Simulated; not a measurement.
# Mn4Ge4Er3, PBEsol: a self-consistent calculation at fixed positions

Program: an electronic-structure code (development build), plane waves with its own PAW datasets. The cell is a known structure type with other elements put in, at an estimated volume. It was generated, and needn't be a real material.

## Input

Lengths are in Å, energies in eV and positions fractional. Keys for the starting density, mixing and convergence are left out.

```yaml
crystal:
  lattice:
    - [0.0, 0.0, 4.13571089]
    - [0.0, -6.57845238, 0.0]
    - [6.86678956, 3.28922619, -2.06785495]
  atoms:
    - { symbol: Mn, position: [0.3282, 0.1402, 0.6564] }
    - { symbol: Mn, position: [0.6718, 0.8598, 0.3436] }
    - { symbol: Mn, position: [0.3282, 0.5162, 0.6564] }
    - { symbol: Mn, position: [0.6718, 0.4838, 0.3436] }
    - { symbol: Ge, position: [0.5, 0.809, 0.0] }
    - { symbol: Ge, position: [0.5, 0.191, 0.0] }
    - { symbol: Ge, position: [0.212, 0.712, 0.424] }
    - { symbol: Ge, position: [0.788, 0.288, 0.576] }
    - { symbol: Er, position: [0.0, 0.5, 0.0] }
    - { symbol: Er, position: [0.133, 0.133, 0.266] }
    - { symbol: Er, position: [0.867, 0.867, 0.734] }
kpoints:
  mp_grid: { grid: [5, 3, 3], shift: [0.5, 0.0, 0.0] }
magnetization:
  spin_polarized: false
scf:
  occupations: { method: methfessel_paxton, width: 0.0218 }
  lower_state_search: "off"
hamiltonian:
  pseudopotentials: { kind: paw }
  xc: pbesol
basis:
  ecutwfc: 420
```

## Result

- Free energy: -68408.9542 eV per cell, -6218.9958 eV per atom (its zero depends on the PAW datasets)
- Energy extrapolated to zero smearing: -68408.9548 eV per cell
- Valence electrons: 182
- k-points at the start of the run: 16
- Spin: not polarised

Electrons near each atom are the smooth valence density's integral over a sphere (radii in Å: Mn 1.40, Ge 1.40, Er 1.40). The spheres may overlap, only waves up to 11 Å⁻¹ are summed, and the values aren't ionic charges.

| Atom | Electrons |
|---|---|
| Mn 1 | 14.67 |
| Mn 2 | 14.67 |
| Mn 3 | 14.67 |
| Mn 4 | 14.67 |
| Ge 5 | 13.21 |
| Ge 6 | 13.21 |
| Ge 7 | 13.32 |
| Ge 8 | 13.32 |
| Er 9 | 20.06 |
| Er 10 | 20.21 |
| Er 11 | 20.21 |

Long-wave Fourier components of the smooth valence density, as its integral over the cell times exp(-iG·r), in electrons:

| h k l | d, Å | Re | Im |
|---|---|---|---|
| 0 0 1 | 6.867 | -11.9 | 0.00 |
| 0 1 0 | 5.933 | 0.06 | 0.00 |
| 0 1 -1 | 5.933 | 0.06 | 0.00 |
| 0 1 1 | 3.758 | -3.25 | 0.00 |
| 0 1 -2 | 3.758 | -3.25 | 0.00 |
| 1 1 -1 | 3.501 | 4.62 | 0.00 |
| 1 -1 0 | 3.501 | 4.62 | 0.00 |
| 0 0 2 | 3.433 | 0.30 | 0.00 |
| 0 2 -1 | 3.289 | 20.2 | 0.00 |
| 1 1 0 | 3.119 | -16.5 | 0.00 |
| 1 1 -2 | 3.119 | -16.5 | 0.00 |
| 1 -1 1 | 3.119 | -16.5 | 0.00 |
| 1 -1 -1 | 3.119 | -16.5 | 0.00 |
| 1 0 1 | 3.069 | 0.53 | 0.00 |

This state isn't known to be the ground state.
